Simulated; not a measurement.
# Pd4Sb4S4, r2SCAN with spin-orbit coupling: a self-consistent calculation at fixed positions

Program: an electronic-structure code (development build), plane waves with its own PAW datasets. The cell is a known structure type with other elements put in, then strained and with its atoms displaced. It was generated, and needn't be a real material.

## Input

Lengths are in Å, energies in eV and positions fractional. Keys for the starting density, mixing and convergence are left out.

```yaml
crystal:
  lattice:
    - [6.297091, 0.001234, -0.019724]
    - [0.001234, 6.278413, -0.027132]
    - [-0.019724, -0.027132, 6.281191]
  atoms:
    - { symbol: Pd, position: [0.994901, 0.986562, 0.991389] }
    - { symbol: Pd, position: [0.491237, 0.01895, 0.500842] }
    - { symbol: Pd, position: [0.504335, 0.517378, 0.006246] }
    - { symbol: Pd, position: [0.017037, 0.490176, 0.509321] }
    - { symbol: Sb, position: [0.634019, 0.635558, 0.607943] }
    - { symbol: Sb, position: [0.892211, 0.357282, 0.128691] }
    - { symbol: Sb, position: [0.135419, 0.878508, 0.393141] }
    - { symbol: Sb, position: [0.374362, 0.118453, 0.888235] }
    - { symbol: S, position: [0.376691, 0.392024, 0.369327] }
    - { symbol: S, position: [0.118544, 0.636479, 0.88997] }
    - { symbol: S, position: [0.877278, 0.128501, 0.62346] }
    - { symbol: S, position: [0.604113, 0.880593, 0.137064] }
kpoints:
  mp_grid: { grid: [3, 3, 3], shift: [0.5, 0.0, 0.5] }
magnetization:
  noncollinear: true
  spin_orbit: true
scf:
  occupations: { method: fermi_dirac, width: 0.0678 }
hamiltonian:
  pseudopotentials: { kind: paw_fr }
  xc: r2scan
basis:
  ecutwfc: 500
```

## Result

- Free energy: -57493.8744 eV per cell, -4791.1562 eV per atom (its zero depends on the PAW datasets)
- Energy extrapolated to zero smearing: -57493.8337 eV per cell
- Valence electrons: 156
- k-points at the start of the run: 14
- Spin: spinor wavefunctions, with every site's spin moment under 0.01 μB

Electrons near each atom are the smooth valence density's integral over a sphere (radii in Å: Pd 1.40, Sb 1.40, S 1.32). The spheres may overlap, only waves up to 11 Å⁻¹ are summed, and the values aren't ionic charges.

| Atom | Electrons |
|---|---|
| Pd 1 | 17.43 |
| Pd 2 | 17.46 |
| Pd 3 | 17.31 |
| Pd 4 | 17.40 |
| Sb 5 | 13.00 |
| Sb 6 | 13.03 |
| Sb 7 | 13.06 |
| Sb 8 | 13.05 |
| S 9 | 5.29 |
| S 10 | 5.28 |
| S 11 | 5.27 |
| S 12 | 5.29 |

Long-wave Fourier components of the smooth valence density, as its integral over the cell times exp(-iG·r), in electrons:

| h k l | d, Å | Re | Im |
|---|---|---|---|
| 1 0 0 | 6.297 | 0.54 | -3.16 |
| 0 0 1 | 6.281 | -1.24 | -0.40 |
| 0 1 0 | 6.278 | 2.13 | 0.45 |
| 1 0 -1 | 4.461 | 0.81 | 11.8 |
| 0 1 -1 | 4.460 | 2.49 | -12.9 |
| 1 1 0 | 4.447 | -0.93 | -15.2 |
| 1 -1 0 | 4.445 | -0.99 | -11.8 |
| 1 0 1 | 4.433 | -0.42 | -8.82 |
| 0 1 1 | 4.421 | -0.54 | -9.66 |
| 1 1 -1 | 3.647 | 34.7 | 9.19 |
| 1 -1 1 | 3.631 | 35.0 | 10.0 |
| 1 -1 -1 | 3.626 | 30.3 | -7.32 |
| 1 1 1 | 3.611 | 31.9 | -9.84 |
| 2 0 0 | 3.148 | 48.7 | -1.04 |

This state isn't known to be the ground state.
